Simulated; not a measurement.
# S8Cu4Pr4, PBE: a self-consistent calculation at fixed positions

Program: an electronic-structure code (development build), plane waves with its own PAW datasets. The cell is a known structure type with other elements put in, then strained and with its atoms displaced. It was generated, and needn't be a real material.

## Input

Lengths are in Å, energies in eV and positions fractional. Keys for the starting density, mixing and convergence are left out.

```yaml
crystal:
  lattice:
    - [6.364693, -0.087755, -0.040985]
    - [-0.097403, 7.106748, -0.014099]
    - [-0.908549, -0.001414, 6.728451]
  atoms:
    - { symbol: S, position: [0.100193, 0.370444, 0.273033] }
    - { symbol: S, position: [0.93012, 0.899964, 0.209465] }
    - { symbol: S, position: [0.911049, 0.607265, 0.720646] }
    - { symbol: S, position: [0.113628, 0.124796, 0.792566] }
    - { symbol: S, position: [0.592694, 0.284912, 0.978718] }
    - { symbol: S, position: [0.450371, 0.764692, 0.505937] }
    - { symbol: S, position: [0.400497, 0.73621, 0.981926] }
    - { symbol: S, position: [0.575269, 0.219136, 0.499985] }
    - { symbol: Cu, position: [0.055923, 0.664807, 0.038301] }
    - { symbol: Cu, position: [0.93894, 0.17154, 0.443439] }
    - { symbol: Cu, position: [0.943235, 0.331065, 0.949376] }
    - { symbol: Cu, position: [0.094918, 0.82349, 0.538571] }
    - { symbol: Pr, position: [0.287484, 0.050615, 0.181489] }
    - { symbol: Pr, position: [0.720266, 0.542697, 0.278741] }
    - { symbol: Pr, position: [0.711128, 0.971297, 0.809039] }
    - { symbol: Pr, position: [0.26838, 0.438221, 0.666848] }
kpoints:
  mp_grid: { grid: [3, 3, 3], shift: [0.5, 0.5, 0.0] }
magnetization:
  spin_polarized: false
scf:
  occupations: { method: fermi_dirac }
  lower_state_search: "off"
hamiltonian:
  pseudopotentials: { kind: paw }
  xc: pbe
basis:
  ecutwfc: 420
```

## Result

- Free energy: -61473.6655 eV per cell, -3842.1041 eV per atom (its zero depends on the PAW datasets)
- Energy extrapolated to zero smearing: -61472.7470 eV per cell
- Valence electrons: 176
- k-points at the start of the run: 14
- Spin: not polarised

Electrons near each atom are the smooth valence density's integral over a sphere (radii in Å: S 1.32, Cu 1.40, Pr 1.40). The spheres may overlap, only waves up to 11 Å⁻¹ are summed, and the values aren't ionic charges.

| Atom | Electrons |
|---|---|
| S 1 | 5.64 |
| S 2 | 5.58 |
| S 3 | 5.49 |
| S 4 | 5.58 |
| S 5 | 5.48 |
| S 6 | 5.39 |
| S 7 | 5.40 |
| S 8 | 5.41 |
| Cu 9 | 18.86 |
| Cu 10 | 18.75 |
| Cu 11 | 18.97 |
| Cu 12 | 18.58 |
| Pr 13 | 10.57 |
| Pr 14 | 10.44 |
| Pr 15 | 10.46 |
| Pr 16 | 10.53 |

Long-wave Fourier components of the smooth valence density, as its integral over the cell times exp(-iG·r), in electrons:

| h k l | d, Å | Re | Im |
|---|---|---|---|
| 0 1 0 | 7.105 | -0.79 | -3.61 |
| 0 0 1 | 6.722 | 2.18 | -0.17 |
| 1 0 0 | 6.300 | 55.2 | -4.28 |
| 1 0 -1 | 4.957 | 1.66 | 6.40 |
| 0 1 -1 | 4.893 | -18.3 | 0.64 |
| 0 1 1 | 4.873 | -18.2 | -0.86 |
| 1 -1 0 | 4.780 | -19.7 | 0.10 |
| 1 1 0 | 4.650 | 12.6 | -3.57 |
| 1 0 1 | 4.306 | 4.15 | 2.54 |
| 1 -1 -1 | 4.101 | -5.56 | 1.46 |
| 1 1 -1 | 4.030 | -9.32 | 1.67 |
| 1 -1 1 | 3.718 | -38.2 | -6.79 |
| 1 1 1 | 3.647 | -42.4 | -2.66 |
| 0 2 0 | 3.552 | -22.1 | -1.23 |

This state isn't known to be the ground state.
